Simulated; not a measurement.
# Yb4Zr2Se6, r2SCAN: a self-consistent calculation at fixed positions

Program: an electronic-structure code (development build), plane waves with its own PAW datasets. The cell is a known structure type with other elements put in, at an estimated volume. It was generated, and needn't be a real material.

## Input

Lengths are in Å, energies in eV and positions fractional. Keys for the starting density, mixing and convergence are left out.

```yaml
crystal:
  lattice:
    - [7.105664, 0.0, 0.0]
    - [3.552832, -6.161663, 0.0]
    - [2.400924, 0.0, -7.048644]
  atoms:
    - { symbol: Yb, position: [0.0, 0.0, 0.0] }
    - { symbol: Yb, position: [0.1571, 0.6858, 0.5] }
    - { symbol: Yb, position: [0.8429, 0.3142, 0.5] }
    - { symbol: Zr, position: [0.66845, 0.6631, 0.0] }
    - { symbol: Zr, position: [0.33155, 0.3369, 0.0] }
    - { symbol: Yb, position: [0.5, 0.0, 0.5] }
    - { symbol: Se, position: [0.92427, 0.6392, 0.22441] }
    - { symbol: Se, position: [0.43653, 0.6392, 0.77559] }
    - { symbol: Se, position: [0.07573, 0.3608, 0.77559] }
    - { symbol: Se, position: [0.56347, 0.3608, 0.22441] }
    - { symbol: Se, position: [0.28513, 0.0, 0.22275] }
    - { symbol: Se, position: [0.71487, 0.0, 0.77725] }
kpoints:
  mp_grid: { grid: [3, 3, 3], shift: [0.0, 0.5, 0.5] }
magnetization:
  spin_polarized: false
scf:
  occupations: { method: fermi_dirac, width: 0.0651 }
  lower_state_search: standard
hamiltonian:
  pseudopotentials: { kind: paw }
  xc: r2scan
basis:
  ecutwfc: 500
```

## Result

- Free energy: -96503.3827 eV per cell, -8041.9486 eV per atom (its zero depends on the PAW datasets)
- Energy extrapolated to zero smearing: -96503.3341 eV per cell
- Valence electrons: 216
- k-points at the start of the run: 10
- Spin: not polarised

Electrons near each atom are the smooth valence density's integral over a sphere (radii in Å: Yb 1.40, Zr 1.40, Se 1.40). The spheres may overlap, only waves up to 11 Å⁻¹ are summed, and the values aren't ionic charges.

| Atom | Electrons |
|---|---|
| Yb 1 | 22.03 |
| Yb 2 | 21.99 |
| Yb 3 | 21.99 |
| Zr 4 | 9.91 |
| Zr 5 | 9.91 |
| Yb 6 | 22.00 |
| Se 7 | 15.18 |
| Se 8 | 15.18 |
| Se 9 | 15.18 |
| Se 10 | 15.18 |
| Se 11 | 15.19 |
| Se 12 | 15.19 |

Long-wave Fourier components of the smooth valence density, as its integral over the cell times exp(-iG·r), in electrons:

| h k l | d, Å | Re | Im |
|---|---|---|---|
| 0 0 1 | 7.049 | -8.86 | 0.00 |
| 0 1 0 | 6.162 | 7.69 | 0.00 |
| 1 0 0 | 5.904 | 6.76 | 0.00 |
| 1 1 0 | 5.904 | 6.76 | 0.00 |
| 1 0 1 | 5.329 | 4.86 | 0.00 |
| 1 1 1 | 5.329 | 4.86 | 0.00 |
| 0 1 1 | 4.639 | 5.83 | 0.00 |
| 0 1 -1 | 4.639 | 5.83 | 0.00 |
| 1 0 -1 | 4.003 | 11.6 | 0.00 |
| 1 1 -1 | 4.003 | 11.6 | 0.00 |
| 0 0 2 | 3.524 | 17.2 | 0.00 |
| 2 1 1 | 3.506 | -26.8 | 0.00 |
| 1 2 0 | 3.506 | -24.8 | 0.00 |
| 1 -1 0 | 3.506 | -24.8 | 0.00 |

This state isn't known to be the ground state.
